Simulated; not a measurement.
# Co6S4Sn4, revPBE: a self-consistent calculation at fixed positions

Program: an electronic-structure code (development build), plane waves with its own PAW datasets. The cell is strained, with displaced atoms. It was generated, and needn't be a real material.

## Input

Lengths are in Å, energies in eV and positions fractional. Keys for the starting density, mixing and convergence are left out.

```yaml
crystal:
  lattice:
    - [5.241147, 3.04692, -4.306779]
    - [-2.662568, 4.621111, -0.015558]
    - [2.66285, 1.525863, 4.360234]
  atoms:
    - { symbol: Co, position: [0.25095, 0.237716, 0.731252], spin: 3.0 }
    - { symbol: Co, position: [0.752985, 0.741025, 0.232029], spin: 3.0 }
    - { symbol: Co, position: [0.980025, 0.00371, 0.466703], spin: 3.0 }
    - { symbol: Co, position: [0.521044, 0.498837, 0.979591], spin: 3.0 }
    - { symbol: Co, position: [0.246755, 0.725396, 0.759841], spin: 3.0 }
    - { symbol: Co, position: [0.761541, 0.250661, 0.214191], spin: 3.0 }
    - { symbol: S, position: [0.238395, 0.484634, 0.070461] }
    - { symbol: S, position: [0.713049, 0.017498, 0.521877] }
    - { symbol: S, position: [0.2679, 0.994399, 0.407834] }
    - { symbol: S, position: [0.767891, 0.475479, 0.912198] }
    - { symbol: Sn, position: [0.018054, 0.527501, 0.495679] }
    - { symbol: Sn, position: [0.478438, 0.020829, 0.994965] }
    - { symbol: Sn, position: [0.989079, 0.020644, 0.009508] }
    - { symbol: Sn, position: [0.509289, 0.519571, 0.495718] }
kpoints:
  mp_grid: { grid: [3, 4, 4], shift: [0.5, 0.0, 0.0] }
magnetization:
  spin_polarized: true
scf:
  occupations: { method: fermi_dirac }
hamiltonian:
  pseudopotentials: { kind: paw }
  xc: revpbe
basis:
  ecutwfc: 420
```

## Result

- Free energy: -58519.1307 eV per cell, -4179.9379 eV per atom (its zero depends on the PAW datasets)
- Energy extrapolated to zero smearing: -58518.9912 eV per cell
- Valence electrons: 182
- k-points at the start of the run: 26
- Spin: collinear
- Total spin moment of the cell: about 0.9 μB

Electrons near each atom are the smooth valence density's integral over a sphere (radii in Å: Co 1.39, S 1.32, Sn 1.40). The spheres may overlap, only waves up to 11 Å⁻¹ are summed, and the values aren't ionic charges. The spin moments are the program's own, from other spheres that don't overlap.

| Atom | Electrons | Spin moment, μB |
|---|---|---|
| Co 1 | 17.18 | 0.17 |
| Co 2 | 17.26 | 0.16 |
| Co 3 | 17.51 | 0.14 |
| Co 4 | 17.74 | 0.11 |
| Co 5 | 17.18 | 0.18 |
| Co 6 | 17.67 | 0.14 |
| S 7 | 5.68 | 0.00 |
| S 8 | 5.87 | 0.00 |
| S 9 | 5.60 | 0.01 |
| S 10 | 6.19 | 0.00 |
| Sn 11 | 12.34 | 0.00 |
| Sn 12 | 12.34 | 0.00 |
| Sn 13 | 12.40 | 0.00 |
| Sn 14 | 12.28 | 0.00 |

Long-wave Fourier components of the smooth valence density, as its integral over the cell times exp(-iG·r), in electrons:

| h k l | d, Å | Re | Im |
|---|---|---|---|
| 1 0 0 | 7.436 | 0.95 | 2.47 |
| 0 1 0 | 5.333 | -2.00 | -1.71 |
| 0 0 1 | 5.332 | 4.17 | -3.25 |
| 1 1 0 | 4.344 | 27.7 | -0.17 |
| 1 0 -1 | 4.342 | -77.6 | 11.7 |
| 1 0 1 | 4.324 | 25.3 | -1.74 |
| 1 -1 0 | 4.324 | 26.2 | 0.10 |
| 0 1 -1 | 3.778 | -2.84 | 1.81 |
| 0 1 1 | 3.764 | -1.76 | -11.1 |
| 2 0 0 | 3.718 | -4.37 | 2.06 |
| 1 1 -1 | 3.377 | 5.62 | -3.50 |
| 1 -1 1 | 3.359 | -1.90 | -6.64 |
| 1 1 1 | 3.358 | 2.42 | -6.23 |
| 1 -1 -1 | 3.358 | -3.63 | -1.74 |

This state isn't known to be the ground state.
